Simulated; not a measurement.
# MgAuSn, PBE: a self-consistent calculation at fixed positions

Program: an electronic-structure code (development build), plane waves with its own PAW datasets. The cell is a crystal's, with a point defect. It was generated, and needn't be a real material.

## Input

Lengths are in Å, energies in eV and positions fractional. Keys for the starting density, mixing and convergence are left out.

```yaml
crystal:
  lattice:
    - [0.075975, 3.076118, 3.348376]
    - [3.459277, -0.087219, 3.511571]
    - [3.308381, 3.088417, 0.063676]
  atoms:
    - { symbol: Mg, position: [0.97998, 0.969481, 0.039104] }
    - { symbol: Au, position: [0.251955, 0.241871, 0.232278] }
    - { symbol: Sn, position: [0.526582, 0.518976, 0.480764] }
kpoints:
  mp_grid: { grid: [5, 5, 5], shift: [0.5, 0.5, 0.0] }
magnetization:
  spin_polarized: false
scf:
  occupations: { method: fermi_dirac }
  lower_state_search: "off"
hamiltonian:
  pseudopotentials: { kind: paw }
  xc: pbe
basis:
  ecutwfc: 420
```

## Result

- Free energy: -21098.4940 eV per cell, -7032.8313 eV per atom (its zero depends on the PAW datasets)
- Energy extrapolated to zero smearing: -21098.4761 eV per cell
- Valence electrons: 43
- k-points at the start of the run: 63
- Spin: not polarised

Electrons near each atom are the smooth valence density's integral over a sphere (radii in Å: Mg 1.40, Au 1.40, Sn 1.40). The spheres may overlap, only waves up to 11 Å⁻¹ are summed, and the values aren't ionic charges.

| Atom | Electrons |
|---|---|
| Mg 1 | 8.89 |
| Au 2 | 17.94 |
| Sn 3 | 12.26 |

Long-wave Fourier components of the smooth valence density, as its integral over the cell times exp(-iG·r), in electrons:

| h k l | d, Å | Re | Im |
|---|---|---|---|
| 0 1 0 | 3.941 | -1.40 | -11.5 |
| 1 1 1 | 3.800 | -3.91 | 15.9 |
| 0 0 1 | 3.717 | -0.48 | -16.7 |
| 1 0 0 | 3.700 | -1.95 | -11.1 |
| 1 1 0 | 3.391 | 2.74 | -0.70 |
| 0 1 1 | 3.340 | 3.64 | -2.46 |
| 1 0 1 | 3.124 | 3.47 | -2.43 |
| 1 2 1 | 2.463 | 21.9 | 1.70 |
| 0 1 -1 | 2.332 | 20.6 | 0.63 |
| 1 -1 0 | 2.307 | 21.0 | -1.24 |
| 1 0 -1 | 2.304 | 20.3 | -0.55 |
| 2 1 1 | 2.265 | 20.2 | 0.40 |
| 1 1 2 | 2.257 | 20.3 | 0.84 |
| 1 2 0 | 2.087 | -0.59 | 12.5 |

This state isn't known to be the ground state.
